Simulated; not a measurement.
# SbAg3, a composed functional: a self-consistent calculation at fixed positions

Program: an electronic-structure code (development build), plane waves with its own PAW datasets. The cell is strained, with displaced atoms. It was generated, and needn't be a real material.

## Input

Lengths are in Å, energies in eV and positions fractional. Keys for the starting density, mixing and convergence are left out.

```yaml
crystal:
  lattice:
    - [3.017364, -0.016842, -0.003269]
    - [-0.027032, 5.035015, -0.156724]
    - [-0.005667, -0.169254, 5.410933]
  atoms:
    - { symbol: Sb, position: [0.982839, 0.008732, 0.997689] }
    - { symbol: Ag, position: [0.493771, 0.973304, 0.513154] }
    - { symbol: Ag, position: [0.993445, 0.487214, 0.660531] }
    - { symbol: Ag, position: [0.469226, 0.511206, 0.140752] }
kpoints:
  mp_grid: { grid: [4, 2, 2], shift: [0, 0, 0] }
magnetization:
  spin_polarized: false
scf:
  occupations: { method: fermi_dirac }
hamiltonian:
  pseudopotentials: { kind: paw }
  xc:
    exchange: pbe
    correlation: pbe
    exx: { coeff: 0.387, omega: 0.278 }
basis:
  ecutwfc: 420
```

## Result

The hybrid ran on the mesh above. Its free energy and density were then corrected to a 6×4×4 mesh, by adding the change that a PBE run showed between the two meshes.

- Free energy: -29277.4399 eV per cell, -7319.3600 eV per atom (its zero depends on the PAW datasets)
- Valence electrons: 72
- k-points at the start of the run: 12
- Spin: not polarised

Electrons near each atom are the smooth valence density's integral over a sphere (radii in Å: Sb 1.40, Ag 1.40). The spheres may overlap, only waves up to 11 Å⁻¹ are summed, and the values aren't ionic charges.

| Atom | Electrons |
|---|---|
| Sb 1 | 13.05 |
| Ag 2 | 18.02 |
| Ag 3 | 18.00 |
| Ag 4 | 18.02 |

Long-wave Fourier components of the smooth valence density, as its integral over the cell times exp(-iG·r), in electrons:

| h k l | d, Å | Re | Im |
|---|---|---|---|
| 0 0 1 | 5.403 | -2.49 | 2.76 |
| 0 1 0 | 5.027 | -4.35 | 1.89 |
| 0 1 -1 | 3.801 | -6.90 | -2.03 |
| 0 1 1 | 3.571 | -3.70 | -1.39 |
| 1 0 0 | 3.017 | -3.64 | -1.46 |
| 0 0 2 | 2.701 | 12.2 | -23.7 |
| 1 0 -1 | 2.637 | 8.08 | -17.8 |
| 1 0 1 | 2.631 | 3.93 | 17.1 |
| 1 -1 0 | 2.600 | -3.90 | 6.09 |
| 1 1 0 | 2.575 | -3.26 | -1.86 |
| 0 2 0 | 2.514 | 39.3 | 3.00 |
| 0 1 -2 | 2.444 | 24.0 | -16.8 |
| 1 -1 1 | 2.371 | 30.6 | -15.8 |
| 1 1 -1 | 2.356 | 26.7 | 21.1 |

This state isn't known to be the ground state.
